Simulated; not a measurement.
# V8Zn2In4, a composed functional: a self-consistent calculation at fixed positions

Program: an electronic-structure code (development build), plane waves with its own PAW datasets. The cell is a known structure type with other elements put in, at an estimated volume. It was generated, and needn't be a real material.

## Input

Lengths are in Å, energies in eV and positions fractional. Keys for the starting density, mixing and convergence are left out.

```yaml
crystal:
  lattice:
    - [3.63511, 0.0, 0.0]
    - [-1.817555, 3.148099, 0.0]
    - [-1.817555, 1.049363, 23.216487]
  atoms:
    - { symbol: V, position: [0.0804, 0.9196, 0.2412] }
    - { symbol: V, position: [0.7097, 0.2903, 0.129] }
    - { symbol: Zn, position: [0.5093, 0.4907, 0.528] }
    - { symbol: V, position: [0.9137, 0.0863, 0.741] }
    - { symbol: V, position: [0.5429, 0.4571, 0.6288] }
    - { symbol: V, position: [0.6259, 0.3741, 0.8778] }
    - { symbol: In, position: [0.1128, 0.8872, 0.3384] }
    - { symbol: In, position: [0.2271, 0.7729, 0.6813] }
    - { symbol: V, position: [0.1653, 0.8347, 0.4959] }
    - { symbol: In, position: [0.9472, 0.0528, 0.8415] }
    - { symbol: In, position: [0.3943, 0.6057, 0.183] }
    - { symbol: V, position: [0.4579, 0.5421, 0.3738] }
    - { symbol: V, position: [0.0, 0.0, 0.0] }
    - { symbol: Zn, position: [0.6773, 0.3227, 0.0318] }
kpoints:
  mp_grid: { grid: [6, 6, 1], shift: [0.5, 0.5, 0.5] }
magnetization:
  spin_polarized: false
scf:
  occupations: { method: methfessel_paxton, width: 0.0505 }
  lower_state_search: "off"
hamiltonian:
  pseudopotentials: { kind: paw }
  xc: { exchange: { b88: 0.6, slater: 0.4 }, correlation: pbesol }
basis:
  ecutwfc: 420
```

## Result

- Free energy: -51822.2613 eV per cell, -3701.5901 eV per atom (its zero depends on the PAW datasets)
- Energy extrapolated to zero smearing: -51822.2591 eV per cell
- Valence electrons: 180
- k-points at the start of the run: 12
- Spin: not polarised

Electrons near each atom are the smooth valence density's integral over a sphere (radii in Å: V 1.40, Zn 1.40, In 1.40). The spheres may overlap, only waves up to 11 Å⁻¹ are summed, and the values aren't ionic charges.

| Atom | Electrons |
|---|---|
| V 1 | 12.33 |
| V 2 | 12.29 |
| Zn 3 | 11.97 |
| V 4 | 12.22 |
| V 5 | 12.28 |
| V 6 | 12.49 |
| In 7 | 12.40 |
| In 8 | 12.25 |
| V 9 | 12.14 |
| In 10 | 12.34 |
| In 11 | 12.24 |
| V 12 | 12.52 |
| V 13 | 12.16 |
| Zn 14 | 12.03 |

Long-wave Fourier components of the smooth valence density, as its integral over the cell times exp(-iG·r), in electrons:

| h k l | d, Å | Re | Im |
|---|---|---|---|
| 0 0 1 | 23.216 | 0.24 | -1.04 |
| 0 0 2 | 11.608 | -6.16 | -6.93 |
| 0 0 3 | 7.739 | 0.46 | 0.10 |
| 0 0 4 | 5.804 | -1.79 | -1.01 |
| 0 0 5 | 4.643 | -2.49 | -1.86 |
| 0 0 6 | 3.869 | 44.5 | -37.0 |
| 0 0 7 | 3.317 | -2.17 | -3.77 |
| 0 1 0 | 3.145 | -1.14 | -0.42 |
| 1 0 0 | 3.145 | -1.14 | 0.42 |
| 1 -1 -1 | 3.145 | -1.16 | -0.45 |
| 0 1 1 | 3.135 | 25.1 | -25.2 |
| 1 0 -1 | 3.135 | 25.1 | 25.2 |
| 1 -1 0 | 3.135 | 25.1 | -25.2 |
| 0 1 -1 | 3.098 | -0.07 | -33.0 |

This state isn't known to be the ground state.
